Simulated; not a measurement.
# K2LiAlF6, PBE: a self-consistent calculation at fixed positions

Program: an electronic-structure code (development build), plane waves with its own PAW datasets. The cell is strained, with displaced atoms. It was generated, and needn't be a real material.

## Input

Lengths are in Å, energies in eV and positions fractional. Keys for the starting density, mixing and convergence are left out.

```yaml
crystal:
  lattice:
    - [0.007241, 3.96875, 3.942068]
    - [4.048441, -0.055767, 4.005076]
    - [3.974595, 3.957912, 0.018078]
  atoms:
    - { symbol: K, position: [0.213727, 0.241205, 0.249488] }
    - { symbol: K, position: [0.778418, 0.737527, 0.740502] }
    - { symbol: Li, position: [0.516465, 0.490176, 0.499469] }
    - { symbol: Al, position: [0.990122, 0.987788, 0.035841] }
    - { symbol: F, position: [0.773005, 0.214784, 0.255672] }
    - { symbol: F, position: [0.204848, 0.819519, 0.218443] }
    - { symbol: F, position: [0.237138, 0.775623, 0.750571] }
    - { symbol: F, position: [0.731769, 0.205808, 0.773246] }
    - { symbol: F, position: [0.220112, 0.249223, 0.783886] }
    - { symbol: F, position: [0.784532, 0.760239, 0.235946] }
kpoints:
  mp_grid: { grid: [4, 4, 4], shift: [0.5, 0.5, 0.0] }
magnetization:
  spin_polarized: false
scf:
  occupations: { method: fermi_dirac }
  lower_state_search: "off"
hamiltonian:
  pseudopotentials: { kind: paw }
  xc: pbe
basis:
  ecutwfc: 420
```

## Result

- Free energy: -8682.0606 eV per cell, -868.2061 eV per atom (its zero depends on the PAW datasets)
- Energy extrapolated to zero smearing: -8682.0606 eV per cell
- Valence electrons: 66
- k-points at the start of the run: 32
- Spin: not polarised

Electrons near each atom are the smooth valence density's integral over a sphere (radii in Å: K 1.40, Li 1.40, Al 1.40, F 0.96). The spheres may overlap, only waves up to 11 Å⁻¹ are summed, and the values aren't ionic charges.

| Atom | Electrons |
|---|---|
| K 1 | 7.89 |
| K 2 | 7.87 |
| Li 3 | 2.98 |
| Al 4 | 4.91 |
| F 5 | 6.78 |
| F 6 | 6.85 |
| F 7 | 6.72 |
| F 8 | 6.72 |
| F 9 | 6.74 |
| F 10 | 6.79 |

Long-wave Fourier components of the smooth valence density, as its integral over the cell times exp(-iG·r), in electrons:

| h k l | d, Å | Re | Im |
|---|---|---|---|
| 0 1 0 | 4.679 | 6.30 | -0.41 |
| 1 1 1 | 4.593 | -2.55 | -0.57 |
| 1 0 0 | 4.581 | 6.83 | 0.47 |
| 0 0 1 | 4.565 | 2.51 | -0.23 |
| 0 1 1 | 4.007 | 2.79 | -3.17 |
| 1 0 1 | 3.991 | 3.65 | -5.38 |
| 1 1 0 | 3.964 | 2.97 | 0.88 |
| 1 -1 0 | 2.851 | 2.50 | -2.63 |
| 1 2 1 | 2.847 | 0.09 | 3.84 |
| 0 1 -1 | 2.828 | 2.36 | 1.78 |
| 1 1 2 | 2.804 | 0.67 | -1.96 |
| 2 1 1 | 2.797 | 1.24 | -1.94 |
| 1 0 -1 | 2.790 | 1.13 | 1.35 |
| 0 2 1 | 2.440 | -0.40 | -0.81 |

This state isn't known to be the ground state.
